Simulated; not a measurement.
# Sm2Cl4, PBE +U: a self-consistent calculation at fixed positions

Program: an electronic-structure code (development build), plane waves with its own PAW datasets. The cell is a known structure type with other elements put in, at an estimated volume. It was generated, and needn't be a real material.

## Input

Lengths are in Å, energies in eV and positions fractional. Keys for the starting density, mixing and convergence are left out.

```yaml
crystal:
  lattice:
    - [3.49336902, 3.49336902, 0.0]
    - [-3.49336902, 3.49336902, 0.0]
    - [0.0, 0.0, 6.98673804]
  atoms:
    - { symbol: Sm, position: [0.0, 0.0, 0.0], spin: 6.0 }
    - { symbol: Sm, position: [0.5, 0.5, 0.5], spin: 6.0 }
    - { symbol: Cl, position: [0.5, 0.0, 0.25] }
    - { symbol: Cl, position: [0.0, 0.5, 0.75] }
    - { symbol: Cl, position: [0.5, 0.0, 0.75] }
    - { symbol: Cl, position: [0.0, 0.5, 0.25] }
kpoints:
  mp_grid: { grid: [4, 4, 3], shift: [0.0, 0.0, 0.0] }
magnetization:
  spin_polarized: true
scf:
  occupations: { method: fermi_dirac }
hamiltonian:
  pseudopotentials: { kind: paw }
  xc: pbe
  hubbard:
    projectors: all-electron-ortho-atomic
    sites: [{ species: Sm, l: f, u_eff: 3.17 }]
basis:
  ecutwfc: 420
```

## Result

- Free energy: -20820.8721 eV per cell, -3470.1454 eV per atom (its zero depends on the PAW datasets)
- Energy extrapolated to zero smearing: -20820.8721 eV per cell
- Valence electrons: 60
- k-points at the start of the run: 12
- Spin: collinear
- Total spin moment of the cell: about 12.0 μB

Electrons near each atom are the smooth valence density's integral over a sphere (radii in Å: Sm 1.40, Cl 1.28). The spheres may overlap, only waves up to 11 Å⁻¹ are summed, and the values aren't ionic charges. The spin moments are the program's own, from other spheres that don't overlap.

| Atom | Electrons | Spin moment, μB |
|---|---|---|
| Sm 1 | 13.73 | 5.88 |
| Sm 2 | 13.73 | 5.88 |
| Cl 3 | 6.26 | -0.01 |
| Cl 4 | 6.26 | -0.01 |
| Cl 5 | 6.26 | -0.01 |
| Cl 6 | 6.26 | -0.01 |

Long-wave Fourier components of the smooth valence density, as the integral over the cell of the density times exp(-iG·r), in electrons:

| h k l | d, Å | Re | Im |
|---|---|---|---|
| 0 1 1 | 4.034 | 22.1 | 0.00 |
| 0 1 -1 | 4.034 | 22.1 | 0.00 |
| 1 0 1 | 4.034 | 22.1 | 0.00 |
| 1 0 -1 | 4.034 | 22.1 | 0.00 |
| 1 -1 0 | 3.493 | 2.94 | 0.00 |
| 0 0 2 | 3.493 | 2.94 | 0.00 |
| 1 1 0 | 3.493 | 2.94 | 0.00 |
| 1 -1 2 | 2.470 | 24.6 | 0.00 |
| 1 -1 -2 | 2.470 | 24.6 | 0.00 |
| 2 0 0 | 2.470 | 24.6 | 0.00 |
| 0 2 0 | 2.470 | 24.6 | 0.00 |
| 1 1 2 | 2.470 | 24.6 | 0.00 |
| 1 1 -2 | 2.470 | 24.6 | 0.00 |
| 1 -2 1 | 2.107 | 11.6 | 0.00 |

This state isn't known to be the ground state. An open f shell has many self-consistent states, and a run often ends in a higher one.
